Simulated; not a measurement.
# K4Cl2As4, a composed functional: a self-consistent calculation at fixed positions

Program: an electronic-structure code (development build), plane waves with its own PAW datasets. The cell is a known structure type with other elements put in, at an estimated volume. It was generated, and needn't be a real material.

## Input

Lengths are in Å, energies in eV and positions fractional. Keys for the starting density, mixing and convergence are left out.

```yaml
crystal:
  lattice:
    - [0.0, 0.0, 6.789316]
    - [6.890927, -3.643503, 3.394658]
    - [6.890927, 3.643503, -3.394658]
  atoms:
    - { symbol: K, position: [0.337, 0.0186, 0.6926] }
    - { symbol: K, position: [0.663, 0.9814, 0.3074] }
    - { symbol: K, position: [0.163, 0.6926, 0.0186] }
    - { symbol: K, position: [0.837, 0.3074, 0.9814] }
    - { symbol: Cl, position: [0.25, 0.5, 0.5] }
    - { symbol: Cl, position: [0.75, 0.5, 0.5] }
    - { symbol: As, position: [0.3269, 0.7761, 0.4299] }
    - { symbol: As, position: [0.6731, 0.2239, 0.5701] }
    - { symbol: As, position: [0.1731, 0.4299, 0.7761] }
    - { symbol: As, position: [0.8269, 0.5701, 0.2239] }
kpoints:
  mp_grid: { grid: [4, 3, 3], shift: [0.5, 0.5, 0.5] }
magnetization:
  spin_polarized: false
scf:
  occupations: { method: fermi_dirac, width: 0.0156 }
  lower_state_search: "off"
hamiltonian:
  pseudopotentials: { kind: paw }
  xc: { exchange: { rpbe: 0.73, b88: 0.27 }, correlation: pbe }
basis:
  ecutwfc: 420
```

## Result

- Free energy: -27786.1009 eV per cell, -2778.6101 eV per atom (its zero depends on the PAW datasets)
- Energy extrapolated to zero smearing: -27786.0934 eV per cell
- Valence electrons: 110
- k-points at the start of the run: 12
- Spin: not polarised

Electrons near each atom are the smooth valence density's integral over a sphere (radii in Å: K 1.40, Cl 1.28, As 1.40). The spheres may overlap, only waves up to 11 Å⁻¹ are summed, and the values aren't ionic charges.

| Atom | Electrons |
|---|---|
| K 1 | 7.82 |
| K 2 | 7.82 |
| K 3 | 7.82 |
| K 4 | 7.82 |
| Cl 5 | 6.17 |
| Cl 6 | 6.17 |
| As 7 | 13.82 |
| As 8 | 13.82 |
| As 9 | 13.82 |
| As 10 | 13.82 |

Long-wave Fourier components of the smooth valence density, as its integral over the cell times exp(-iG·r), in electrons:

| h k l | d, Å | Re | Im |
|---|---|---|---|
| 0 1 1 | 6.891 | 19.7 | 0.00 |
| 0 1 0 | 6.442 | -22.4 | 0.00 |
| 0 0 1 | 6.442 | -22.4 | 0.00 |
| 1 1 1 | 4.030 | -19.6 | 0.00 |
| 1 2 0 | 4.030 | 19.6 | 0.00 |
| 1 -1 -1 | 4.030 | 19.6 | 0.00 |
| 1 0 -2 | 4.030 | -19.6 | 0.00 |
| 0 2 1 | 3.886 | -12.3 | 0.00 |
| 0 1 2 | 3.886 | -12.3 | 0.00 |
| 0 1 -1 | 3.643 | -27.8 | 0.00 |
| 0 2 2 | 3.446 | -49.0 | 0.00 |
| 2 1 -1 | 3.395 | 57.9 | 0.00 |
| 0 2 0 | 3.221 | 2.93 | 0.00 |
| 0 0 2 | 3.221 | 2.93 | 0.00 |

This state isn't known to be the ground state.
